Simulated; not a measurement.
# Cr2Cl4, r2SCAN +U with spin-orbit coupling: a self-consistent calculation at fixed positions

Program: an electronic-structure code (development build), plane waves with its own PAW datasets. The cell is a known structure type with other elements put in, at an estimated volume. It was generated, and needn't be a real material.

## Input

Lengths are in Å, energies in eV and positions fractional. Keys for the starting density, mixing and convergence are left out.

```yaml
crystal:
  lattice:
    - [5.91816333, 0.0, 0.0]
    - [0.0, 5.91816333, 0.0]
    - [0.0, 0.0, 3.89031459]
  atoms:
    - { symbol: Cr, position: [0.0, 0.0, 0.0] }
    - { symbol: Cr, position: [0.5, 0.5, 0.5] }
    - { symbol: Cl, position: [0.304, 0.304, 0.0] }
    - { symbol: Cl, position: [0.696, 0.696, 0.0] }
    - { symbol: Cl, position: [0.804, 0.196, 0.5] }
    - { symbol: Cl, position: [0.196, 0.804, 0.5] }
kpoints:
  mp_grid: { grid: [3, 3, 5], shift: [0.5, 0.5, 0.0] }
magnetization:
  noncollinear: true
  spin_orbit: true
scf:
  occupations: { method: gaussian, width: 0.0142 }
hamiltonian:
  pseudopotentials: { kind: paw_fr }
  xc: r2scan
  hubbard:
    projectors: all-electron-ortho-atomic
    sites: [{ species: Cr, l: d, u_eff: 6.18 }]
basis:
  ecutwfc: 500
```

## Result

- Free energy: -11094.3846 eV per cell, -1849.0641 eV per atom (its zero depends on the PAW datasets)
- Energy extrapolated to zero smearing: -11094.3846 eV per cell
- Valence electrons: 56
- k-points at the start of the run: 9
- Spin: spinor wavefunctions, with every site's spin moment under 0.01 μB

Electrons near each atom are the smooth valence density's integral over a sphere (radii in Å: Cr 1.40, Cl 1.28). The spheres may overlap, only waves up to 11 Å⁻¹ are summed, and the values aren't ionic charges.

| Atom | Electrons |
|---|---|
| Cr 1 | 12.74 |
| Cr 2 | 12.74 |
| Cl 3 | 6.29 |
| Cl 4 | 6.29 |
| Cl 5 | 6.29 |
| Cl 6 | 6.29 |

Eigenvalues of the Hubbard occupation matrices (spin and orbital together):

- Cr 1 3d: 0.03 0.03 0.11 0.11 0.12 0.12 0.99 0.99 0.99 0.99
- Cr 2 3d: 0.03 0.03 0.11 0.11 0.12 0.12 0.99 0.99 0.99 0.99

Long-wave Fourier components of the smooth valence density, as the integral over the cell of the density times exp(-iG·r), in electrons:

| h k l | d, Å | Re | Im |
|---|---|---|---|
| 1 1 0 | 4.185 | 23.9 | 0.00 |
| 1 -1 0 | 4.185 | 23.9 | 0.00 |
| 0 1 1 | 3.251 | 14.1 | 0.00 |
| 0 1 -1 | 3.251 | 14.1 | 0.00 |
| 1 0 1 | 3.251 | 14.1 | 0.00 |
| 1 0 -1 | 3.251 | 14.1 | 0.00 |
| 0 2 0 | 2.959 | 7.70 | 0.00 |
| 2 0 0 | 2.959 | 7.70 | 0.00 |
| 1 1 1 | 2.849 | -11.5 | 0.00 |
| 1 1 -1 | 2.849 | -11.5 | 0.00 |
| 1 -1 1 | 2.849 | 11.5 | 0.00 |
| 1 -1 -1 | 2.849 | 11.5 | 0.00 |
| 1 2 0 | 2.647 | 6.82 | 0.00 |
| 1 -2 0 | 2.647 | -6.82 | 0.00 |

A later search on this cell and these settings reached a lower state, so the state above isn't the ground state.
